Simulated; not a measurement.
# Ir2O4, a composed functional: a self-consistent calculation at fixed positions

Program: an electronic-structure code (development build), plane waves with its own PAW datasets. The cell is a known structure type with other elements put in, at an estimated volume. It was generated, and needn't be a real material.

## Input

Lengths are in Å, energies in eV and positions fractional. Keys for the starting density, mixing and convergence are left out.

```yaml
crystal:
  lattice:
    - [4.598409, 0.0, 0.0]
    - [0.0, 4.598409, 0.0]
    - [0.0, 0.0, 3.170054]
  atoms:
    - { symbol: Ir, position: [0.0, 0.0, 0.0] }
    - { symbol: Ir, position: [0.5, 0.5, 0.5] }
    - { symbol: O, position: [0.31, 0.31, 0.0] }
    - { symbol: O, position: [0.19, 0.81, 0.5] }
    - { symbol: O, position: [0.69, 0.69, 0.0] }
    - { symbol: O, position: [0.81, 0.19, 0.5] }
kpoints:
  mp_grid: { grid: [4, 4, 6], shift: [0.0, 0.0, 0.5] }
magnetization:
  spin_polarized: false
scf:
  occupations: { method: fermi_dirac }
  lower_state_search: "off"
hamiltonian:
  pseudopotentials: { kind: paw }
  xc: { exchange: rpbe, correlation: pbe }
basis:
  ecutwfc: 420
```

## Result

- Free energy: -26169.0207 eV per cell, -4361.5034 eV per atom (its zero depends on the PAW datasets)
- Energy extrapolated to zero smearing: -26168.9704 eV per cell
- Valence electrons: 58
- k-points at the start of the run: 18
- Spin: not polarised

Electrons near each atom are the smooth valence density's integral over a sphere (radii in Å: Ir 1.40, O 0.95). The spheres may overlap, only waves up to 11 Å⁻¹ are summed, and the values aren't ionic charges.

| Atom | Electrons |
|---|---|
| Ir 1 | 16.38 |
| Ir 2 | 16.38 |
| O 3 | 5.73 |
| O 4 | 5.73 |
| O 5 | 5.73 |
| O 6 | 5.73 |

Long-wave Fourier components of the smooth valence density, as its integral over the cell times exp(-iG·r), in electrons:

| h k l | d, Å | Re | Im |
|---|---|---|---|
| 1 1 0 | 3.252 | 23.4 | 0.00 |
| 1 -1 0 | 3.252 | 23.4 | 0.00 |
| 0 1 1 | 2.610 | 11.1 | 0.00 |
| 0 1 -1 | 2.610 | 11.1 | 0.00 |
| 1 0 1 | 2.610 | 11.1 | 0.00 |
| 1 0 -1 | 2.610 | 11.1 | 0.00 |
| 0 2 0 | 2.299 | 4.12 | 0.00 |
| 2 0 0 | 2.299 | 4.12 | 0.00 |
| 1 1 1 | 2.270 | -12.0 | 0.00 |
| 1 1 -1 | 2.270 | -12.0 | 0.00 |
| 1 -1 1 | 2.270 | 12.0 | 0.00 |
| 1 -1 -1 | 2.270 | 12.0 | 0.00 |
| 1 2 0 | 2.057 | 7.97 | 0.00 |
| 1 -2 0 | 2.057 | -7.97 | 0.00 |

This state isn't known to be the ground state.
